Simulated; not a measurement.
# Ga3Mn2Co2, r2SCAN: a self-consistent calculation at fixed positions

Program: an electronic-structure code (development build), plane waves with its own PAW datasets. The cell is a crystal's, with a point defect. It was generated, and needn't be a real material.

## Input

Lengths are in Å, energies in eV and positions fractional. Keys for the starting density, mixing and convergence are left out.

```yaml
crystal:
  lattice:
    - [-2.786946, 0.138397, 2.934446]
    - [2.9342, -0.006408, 3.0817]
    - [-0.144805, 5.6989, 0.131989]
  atoms:
    - { symbol: Ga, position: [0.017342, 0.498946, 0.248957] }
    - { symbol: Ga, position: [0.509673, 0.994854, 0.743802] }
    - { symbol: Ga, position: [0.498812, 0.990782, 0.240474] }
    - { symbol: Mn, position: [0.991415, 0.007485, 0.491545] }
    - { symbol: Mn, position: [0.506946, 0.482311, 0.003123] }
    - { symbol: Co, position: [0.992239, 0.991812, 0.99673] }
    - { symbol: Co, position: [0.500235, 0.497494, 0.500818] }
kpoints:
  mp_grid: { grid: [5, 4, 3], shift: [0.0, 0.0, 0.5] }
magnetization:
  spin_polarized: false
scf:
  occupations: { method: methfessel_paxton, width: 0.0207 }
  lower_state_search: "off"
hamiltonian:
  pseudopotentials: { kind: paw }
  xc: r2scan
basis:
  ecutwfc: 500
```

## Result

- Free energy: -29437.4713 eV per cell, -4205.3530 eV per atom (its zero depends on the PAW datasets)
- Energy extrapolated to zero smearing: -29437.4711 eV per cell
- Valence electrons: 103
- k-points at the start of the run: 31
- Spin: not polarised

Electrons near each atom are the smooth valence density's integral over a sphere (radii in Å: Ga 1.40, Mn 1.40, Co 1.39). The spheres may overlap, only waves up to 11 Å⁻¹ are summed, and the values aren't ionic charges.

| Atom | Electrons |
|---|---|
| Ga 1 | 12.51 |
| Ga 2 | 12.46 |
| Ga 3 | 12.53 |
| Mn 4 | 14.61 |
| Mn 5 | 14.57 |
| Co 6 | 16.74 |
| Co 7 | 16.68 |

Long-wave Fourier components of the smooth valence density, as its integral over the cell times exp(-iG·r), in electrons:

| h k l | d, Å | Re | Im |
|---|---|---|---|
| 0 0 1 | 5.689 | 0.33 | -12.1 |
| 0 1 0 | 4.250 | 10.6 | -0.55 |
| 1 0 0 | 4.035 | -10.4 | 1.33 |
| 0 1 -1 | 3.414 | 4.55 | -9.37 |
| 1 0 1 | 3.403 | 2.62 | -9.31 |
| 0 1 1 | 3.395 | 4.75 | 9.74 |
| 1 0 -1 | 3.189 | 5.97 | 9.89 |
| 1 1 0 | 3.003 | 18.7 | 2.86 |
| 1 -1 0 | 2.855 | 18.1 | 1.53 |
| 0 0 2 | 2.844 | 18.1 | -0.83 |
| 1 1 1 | 2.709 | -0.23 | 9.61 |
| 1 -1 1 | 2.607 | 0.37 | 5.62 |
| 1 1 -1 | 2.605 | -0.35 | -6.21 |
| 1 -1 -1 | 2.500 | -0.90 | -9.74 |

This state isn't known to be the ground state.
